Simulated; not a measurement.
# F6Cl2Sn4, PBE: a self-consistent calculation at fixed positions

Program: an electronic-structure code (development build), plane waves with its own PAW datasets. The cell is a known structure type with other elements put in, then strained and with its atoms displaced. It was generated, and needn't be a real material.

## Input

Lengths are in Å, energies in eV and positions fractional. Keys for the starting density, mixing and convergence are left out.

```yaml
crystal:
  lattice:
    - [-0.069701, 4.322157, 0.0196]
    - [6.581862, -2.268731, -0.070975]
    - [0.084636, -0.041881, -9.007146]
  atoms:
    - { symbol: F, position: [0.214877, 0.420819, 0.466189] }
    - { symbol: F, position: [0.807055, 0.58394, 0.961001] }
    - { symbol: F, position: [0.194945, 0.412338, 0.03528] }
    - { symbol: F, position: [0.794722, 0.586581, 0.540405] }
    - { symbol: Cl, position: [0.017817, 0.028827, 0.744828] }
    - { symbol: Cl, position: [0.995663, 0.983261, 0.249793] }
    - { symbol: F, position: [0.284959, 0.568312, 0.750923] }
    - { symbol: F, position: [0.70407, 0.425917, 0.252112] }
    - { symbol: Sn, position: [0.348401, 0.721701, 0.563738] }
    - { symbol: Sn, position: [0.63175, 0.264384, 0.064154] }
    - { symbol: Sn, position: [0.35871, 0.725, 0.942217] }
    - { symbol: Sn, position: [0.638014, 0.277693, 0.436116] }
kpoints:
  mp_grid: { grid: [5, 3, 2], shift: [0.0, 0.0, 0.0] }
magnetization:
  spin_polarized: false
scf:
  occupations: { method: fermi_dirac }
  lower_state_search: "off"
hamiltonian:
  pseudopotentials: { kind: paw }
  xc: pbe
basis:
  ecutwfc: 420
```

## Result

- Free energy: -31111.2008 eV per cell, -2592.6001 eV per atom (its zero depends on the PAW datasets)
- Energy extrapolated to zero smearing: -31111.2008 eV per cell
- Valence electrons: 112
- k-points at the start of the run: 16
- Spin: not polarised

Electrons near each atom are the smooth valence density's integral over a sphere (radii in Å: F 0.96, Cl 1.28, Sn 1.40). The spheres may overlap, only waves up to 11 Å⁻¹ are summed, and the values aren't ionic charges.

| Atom | Electrons |
|---|---|
| F 1 | 6.72 |
| F 2 | 6.71 |
| F 3 | 6.71 |
| F 4 | 6.71 |
| Cl 5 | 6.14 |
| Cl 6 | 6.14 |
| F 7 | 6.79 |
| F 8 | 6.81 |
| Sn 9 | 12.23 |
| Sn 10 | 12.09 |
| Sn 11 | 12.12 |
| Sn 12 | 12.25 |

Long-wave Fourier components of the smooth valence density, as its integral over the cell times exp(-iG·r), in electrons:

| h k l | d, Å | Re | Im |
|---|---|---|---|
| 0 0 1 | 9.006 | -0.11 | -0.02 |
| 0 1 0 | 6.544 | -29.7 | -0.65 |
| 0 1 1 | 5.341 | -22.9 | -0.94 |
| 0 1 -1 | 5.248 | 24.7 | 0.54 |
| 0 0 2 | 4.503 | 29.2 | -0.92 |
| 1 -1 0 | 4.143 | -13.7 | -0.63 |
| 1 0 0 | 4.064 | -11.2 | -1.54 |
| 1 -1 -1 | 3.784 | 16.6 | 0.80 |
| 1 -1 1 | 3.743 | -18.8 | 0.55 |
| 0 1 2 | 3.742 | -20.2 | 0.19 |
| 1 0 -1 | 3.707 | -17.6 | -1.21 |
| 1 0 1 | 3.700 | 18.1 | 1.21 |
| 0 1 -2 | 3.678 | -20.6 | 1.73 |
| 0 2 0 | 3.272 | -7.08 | -1.63 |

This state isn't known to be the ground state.
